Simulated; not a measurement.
# Fe2Br2Tm, r2SCAN: a self-consistent calculation at fixed positions

Program: an electronic-structure code (development build), plane waves with its own PAW datasets. The cell is a crystal's, with a point defect. It was generated, and needn't be a real material.

## Input

Lengths are in Å, energies in eV and positions fractional. Keys for the starting density, mixing and convergence are left out.

```yaml
crystal:
  lattice:
    - [-0.0211, 4.267099, -0.125952]
    - [4.386389, -0.0211, -0.040287]
    - [2.236044, 2.289945, -5.572165]
  atoms:
    - { symbol: Fe, position: [0.396532, 0.399219, 0.212519] }
    - { symbol: Br, position: [0.615245, 0.628509, 0.75638] }
    - { symbol: Tm, position: [0.998518, 0.020481, 0.000618] }
    - { symbol: Fe, position: [0.776066, 0.266203, 0.49203] }
    - { symbol: Br, position: [0.205293, 0.748152, 0.554261] }
kpoints:
  mp_grid: { grid: [5, 5, 4], shift: [0.0, 0.0, 0.5] }
magnetization:
  spin_polarized: false
scf:
  occupations: { method: fermi_dirac, width: 0.1491 }
  lower_state_search: standard
hamiltonian:
  pseudopotentials: { kind: paw }
  xc: r2scan
basis:
  ecutwfc: 500
```

## Result

- Free energy: -27472.3038 eV per cell, -5494.4608 eV per atom (its zero depends on the PAW datasets)
- Energy extrapolated to zero smearing: -27471.6924 eV per cell
- Valence electrons: 69
- k-points at the start of the run: 50
- Spin: not polarised

Electrons near each atom are the smooth valence density's integral over a sphere (radii in Å: Fe 1.40, Br 1.40, Tm 1.40). The spheres may overlap, only waves up to 11 Å⁻¹ are summed, and the values aren't ionic charges.

| Atom | Electrons |
|---|---|
| Fe 1 | 15.38 |
| Br 2 | 6.45 |
| Tm 3 | 20.77 |
| Fe 4 | 15.35 |
| Br 5 | 6.36 |

Long-wave Fourier components of the smooth valence density, as its integral over the cell times exp(-iG·r), in electrons:

| h k l | d, Å | Re | Im |
|---|---|---|---|
| 0 0 1 | 5.481 | 4.26 | -7.83 |
| 0 1 1 | 4.099 | 4.02 | 12.5 |
| 1 0 1 | 4.055 | 3.85 | -3.49 |
| 0 1 0 | 4.045 | 3.01 | -15.9 |
| 1 0 0 | 3.893 | 7.78 | 3.88 |
| 1 -1 0 | 3.072 | 15.8 | 2.60 |
| 1 1 1 | 3.040 | 15.9 | 0.11 |
| 1 0 2 | 2.860 | 21.6 | 16.9 |
| 0 1 2 | 2.834 | 23.3 | -3.21 |
| 0 1 -1 | 2.781 | 23.4 | -1.75 |
| 0 0 2 | 2.740 | 15.6 | -5.22 |
| 1 1 2 | 2.724 | 29.7 | -12.8 |
| 1 -1 1 | 2.715 | 30.4 | -6.40 |
| 1 0 -1 | 2.695 | 16.9 | -16.5 |

This state isn't known to be the ground state.
